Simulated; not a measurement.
# Dy4Ge4Al2, PBE: a self-consistent calculation at fixed positions

Program: an electronic-structure code (development build), plane waves with its own PAW datasets. The cell matches entry 2208444 of the Crystallography Open Database, at 1.004 times its volume per atom.

## Input

Lengths are in Å, energies in eV and positions fractional. Keys for the starting density, mixing and convergence are left out.

```yaml
crystal:
  lattice:
    - [7.027169, 0.0, 0.0]
    - [0.0, 7.027169, 0.0]
    - [0.0, 0.0, 4.295994]
  atoms:
    - { symbol: Dy, position: [0.17662, 0.67662, 0.5] }
    - { symbol: Dy, position: [0.32338, 0.17662, 0.5] }
    - { symbol: Dy, position: [0.82338, 0.32338, 0.5] }
    - { symbol: Dy, position: [0.67662, 0.82338, 0.5] }
    - { symbol: Ge, position: [0.6275, 0.1275, 0.0] }
    - { symbol: Ge, position: [0.8725, 0.6275, 0.0] }
    - { symbol: Ge, position: [0.3725, 0.8725, 0.0] }
    - { symbol: Ge, position: [0.1275, 0.3725, 0.0] }
    - { symbol: Al, position: [0.0, 0.0, 0.0] }
    - { symbol: Al, position: [0.5, 0.5, 0.0] }
kpoints:
  mp_grid: { grid: [3, 3, 4], shift: [0.0, 0.0, 0.5] }
magnetization:
  spin_polarized: false
scf:
  occupations: { method: fermi_dirac }
  lower_state_search: "off"
hamiltonian:
  pseudopotentials: { kind: paw }
  xc: pbe
basis:
  ecutwfc: 420
```

## Result

- Free energy: -60669.2706 eV per cell, -6066.9271 eV per atom (its zero depends on the PAW datasets)
- Energy extrapolated to zero smearing: -60667.7640 eV per cell
- Valence electrons: 142
- k-points at the start of the run: 6
- Spin: not polarised

Electrons near each atom are the smooth valence density's integral over a sphere (radii in Å: Dy 1.40, Ge 1.40, Al 1.40). The spheres may overlap, only waves up to 11 Å⁻¹ are summed, and the values aren't ionic charges.

| Atom | Electrons |
|---|---|
| Dy 1 | 17.95 |
| Dy 2 | 17.95 |
| Dy 3 | 17.95 |
| Dy 4 | 17.95 |
| Ge 5 | 13.12 |
| Ge 6 | 13.12 |
| Ge 7 | 13.12 |
| Ge 8 | 13.12 |
| Al 9 | 1.90 |
| Al 10 | 1.90 |

Long-wave Fourier components of the smooth valence density, as the integral over the cell of the density times exp(-iG·r), in electrons:

| h k l | d, Å | Re | Im |
|---|---|---|---|
| 1 1 0 | 4.969 | -32.9 | 0.00 |
| 1 -1 0 | 4.969 | -32.9 | 0.00 |
| 0 0 1 | 4.296 | -13.8 | 0.00 |
| 0 2 0 | 3.514 | -33.5 | 0.00 |
| 2 0 0 | 3.514 | -33.5 | 0.00 |
| 1 1 1 | 3.250 | -7.71 | 0.00 |
| 1 1 -1 | 3.250 | -7.71 | 0.00 |
| 1 -1 1 | 3.250 | -7.71 | 0.00 |
| 1 -1 -1 | 3.250 | -7.71 | 0.00 |
| 1 2 0 | 3.143 | -8.55 | 0.00 |
| 1 -2 0 | 3.143 | 8.55 | 0.00 |
| 2 1 0 | 3.143 | 8.55 | 0.00 |
| 2 -1 0 | 3.143 | -8.55 | 0.00 |
| 0 2 1 | 2.720 | 27.7 | 0.00 |

This state isn't known to be the ground state. Spin polarisation was switched off, and a magnetic state may lie much lower.
